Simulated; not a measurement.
# Nb2Te2, PBEsol +U: a self-consistent calculation at fixed positions

Program: an electronic-structure code (development build), plane waves with its own PAW datasets. The cell is a known structure type with other elements put in, at an estimated volume. It was generated, and needn't be a real material.

## Input

Lengths are in Å, energies in eV and positions fractional. Keys for the starting density, mixing and convergence are left out.

```yaml
crystal:
  lattice:
    - [3.06051201, 3.06051201, 6.12102402]
    - [-3.06051201, 3.06051201, 0.0]
    - [3.06051201, 3.06051201, 0.0]
  atoms:
    - { symbol: Nb, position: [0.0, 0.0, 0.0], spin: 1, spin_axis: [-0.03767, 0.84765, 0.52921] }
    - { symbol: Nb, position: [0.5, 0.5, 0.0], spin: 1, spin_axis: [0.93178, 0.0043, -0.363] }
    - { symbol: Te, position: [0.25, 0.0, 0.25] }
    - { symbol: Te, position: [0.75, 0.5, 0.25] }
kpoints:
  mp_grid: { grid: [3, 4, 5], shift: [0.0, 0.0, 0.5] }
magnetization:
  noncollinear: true
  spin_orbit: false
scf:
  occupations: { method: fermi_dirac }
hamiltonian:
  pseudopotentials: { kind: paw }
  xc: pbesol
  hubbard:
    projectors: all-electron-ortho-atomic
    sites: [{ species: Nb, l: d, u_eff: 1.33 }]
basis:
  ecutwfc: 420
```

## Result

- Free energy: -22788.8147 eV per cell, -5697.2037 eV per atom (its zero depends on the PAW datasets)
- Energy extrapolated to zero smearing: -22788.7806 eV per cell
- Valence electrons: 58
- k-points at the start of the run: 60
- Spin: spinor wavefunctions
- Total spin moment of the cell: about (3.3, 3.1, 0.6) μB

Electrons near each atom are the smooth valence density's integral over a sphere (radii in Å: Nb 1.40, Te 1.40). The spheres may overlap, only waves up to 11 Å⁻¹ are summed, and the values aren't ionic charges. The spin moments are the program's own, under a smooth weight round each atom that overlaps its neighbours', so an atom can show some of a neighbour's spin and they needn't add up to the total.

| Atom | Electrons | Spin moment (x, y, z), μB |
|---|---|---|
| Nb 1 | 11.44 | 0.98, 0.93, 0.18 |
| Nb 2 | 11.44 | 0.98, 0.93, 0.18 |
| Te 3 | 14.46 | 0.03, 0.03, 0.01 |
| Te 4 | 14.46 | 0.03, 0.03, 0.01 |

Eigenvalues of the Hubbard occupation matrices (spin and orbital together):

- Nb 1 4d: 0.10 0.10 0.29 0.30 0.30 0.54 0.54 0.55 0.89 0.89
- Nb 2 4d: 0.10 0.10 0.29 0.30 0.30 0.54 0.54 0.55 0.89 0.89

Long-wave Fourier components of the smooth valence density, as its integral over the cell times exp(-iG·r), in electrons:

| h k l | d, Å | Re | Im |
|---|---|---|---|
| 0 0 1 | 3.534 | 15.9 | -21.4 |
| 1 1 0 | 3.534 | 15.9 | -21.4 |
| 1 -1 0 | 3.534 | 15.9 | -21.4 |
| 2 0 1 | 3.534 | 15.9 | 21.4 |
| 1 1 1 | 3.061 | -5.22 | 0.00 |
| 1 -1 1 | 3.061 | -5.22 | 0.00 |
| 2 0 0 | 3.061 | -5.20 | 0.00 |
| 0 2 0 | 2.164 | 22.0 | 0.00 |
| 1 1 -1 | 2.164 | 22.0 | 0.00 |
| 1 -1 -1 | 2.164 | 22.0 | 0.00 |
| 2 0 2 | 2.164 | 22.0 | 0.00 |
| 3 1 1 | 2.164 | 22.0 | 0.00 |
| 3 -1 1 | 2.164 | 22.0 | 0.00 |
| 0 2 1 | 1.846 | 6.33 | -10.5 |

This state isn't known to be the ground state.
